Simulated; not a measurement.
# Hg2Bi4Se7S, a composed functional: a self-consistent calculation at fixed positions

Program: an electronic-structure code (development build), plane waves with its own PAW datasets. The cell is a crystal's, with a point defect. It was generated, and needn't be a real material.

## Input

Lengths are in Å, energies in eV and positions fractional. Keys for the starting density, mixing and convergence are left out.

```yaml
crystal:
  lattice:
    - [0.018743, 4.231268, -0.035567]
    - [7.284885, -2.082926, -0.035702]
    - [-0.370128, 2.221456, -12.939511]
  atoms:
    - { symbol: Hg, position: [0.996463, 0.995512, 0.997091] }
    - { symbol: Hg, position: [0.005469, 0.508441, 0.495448] }
    - { symbol: Bi, position: [0.219763, 0.0727, 0.626447] }
    - { symbol: Bi, position: [0.775428, 0.916692, 0.36461] }
    - { symbol: Bi, position: [0.370133, 0.560736, 0.857807] }
    - { symbol: Bi, position: [0.649467, 0.423399, 0.135877] }
    - { symbol: Se, position: [0.706649, 0.312153, 0.932001] }
    - { symbol: Se, position: [0.307028, 0.679759, 0.069026] }
    - { symbol: Se, position: [0.005343, 0.831901, 0.821827] }
    - { symbol: Se, position: [0.980662, 0.159381, 0.164813] }
    - { symbol: S, position: [0.64362, 0.822039, 0.569821] }
    - { symbol: Se, position: [0.390884, 0.186579, 0.438681] }
    - { symbol: Se, position: [0.85333, 0.369192, 0.670571] }
    - { symbol: Se, position: [0.155208, 0.633382, 0.325331] }
kpoints:
  mp_grid: { grid: [5, 3, 2], shift: [0.0, 0.5, 0.0] }
magnetization:
  spin_polarized: false
scf:
  occupations: { method: fermi_dirac }
  lower_state_search: "off"
hamiltonian:
  pseudopotentials: { kind: paw }
  xc: { exchange: { rpbe: 0.7, slater: 0.3 }, correlation: pbe }
basis:
  ecutwfc: 420
```

## Result

- Free energy: -115501.2090 eV per cell, -8250.0864 eV per atom (its zero depends on the PAW datasets)
- Energy extrapolated to zero smearing: -115501.2073 eV per cell
- Valence electrons: 218
- k-points at the start of the run: 16
- Spin: not polarised

Electrons near each atom are the smooth valence density's integral over a sphere (radii in Å: Hg 1.40, Bi 1.40, Se 1.40, S 1.32). The spheres may overlap, only waves up to 11 Å⁻¹ are summed, and the values aren't ionic charges.

| Atom | Electrons |
|---|---|
| Hg 1 | 18.60 |
| Hg 2 | 18.64 |
| Bi 3 | 12.69 |
| Bi 4 | 12.59 |
| Bi 5 | 12.61 |
| Bi 6 | 12.66 |
| Se 7 | 14.95 |
| Se 8 | 14.91 |
| Se 9 | 14.97 |
| Se 10 | 15.03 |
| S 11 | 5.16 |
| Se 12 | 15.00 |
| Se 13 | 14.94 |
| Se 14 | 15.03 |

Long-wave Fourier components of the smooth valence density, as its integral over the cell times exp(-iG·r), in electrons:

| h k l | d, Å | Re | Im |
|---|---|---|---|
| 0 0 1 | 12.923 | 7.81 | -3.44 |
| 0 1 0 | 7.292 | -9.35 | -7.62 |
| 0 0 2 | 6.461 | 29.6 | 5.71 |
| 0 1 -1 | 6.412 | 2.23 | 7.08 |
| 0 1 1 | 6.292 | 5.92 | 4.68 |
| 0 1 -2 | 4.890 | 27.9 | -9.49 |
| 0 1 2 | 4.784 | -22.3 | -7.70 |
| 0 0 3 | 4.308 | -0.73 | -10.6 |
| 1 0 1 | 4.030 | -6.06 | 10.8 |
| 1 -1 1 | 4.018 | 40.6 | 11.6 |
| 1 0 0 | 4.018 | 40.8 | -3.36 |
| 1 -1 0 | 3.991 | -9.90 | -7.95 |
| 0 1 -3 | 3.745 | 13.2 | 4.91 |
| 1 -1 2 | 3.699 | 3.57 | -3.81 |

This state isn't known to be the ground state.
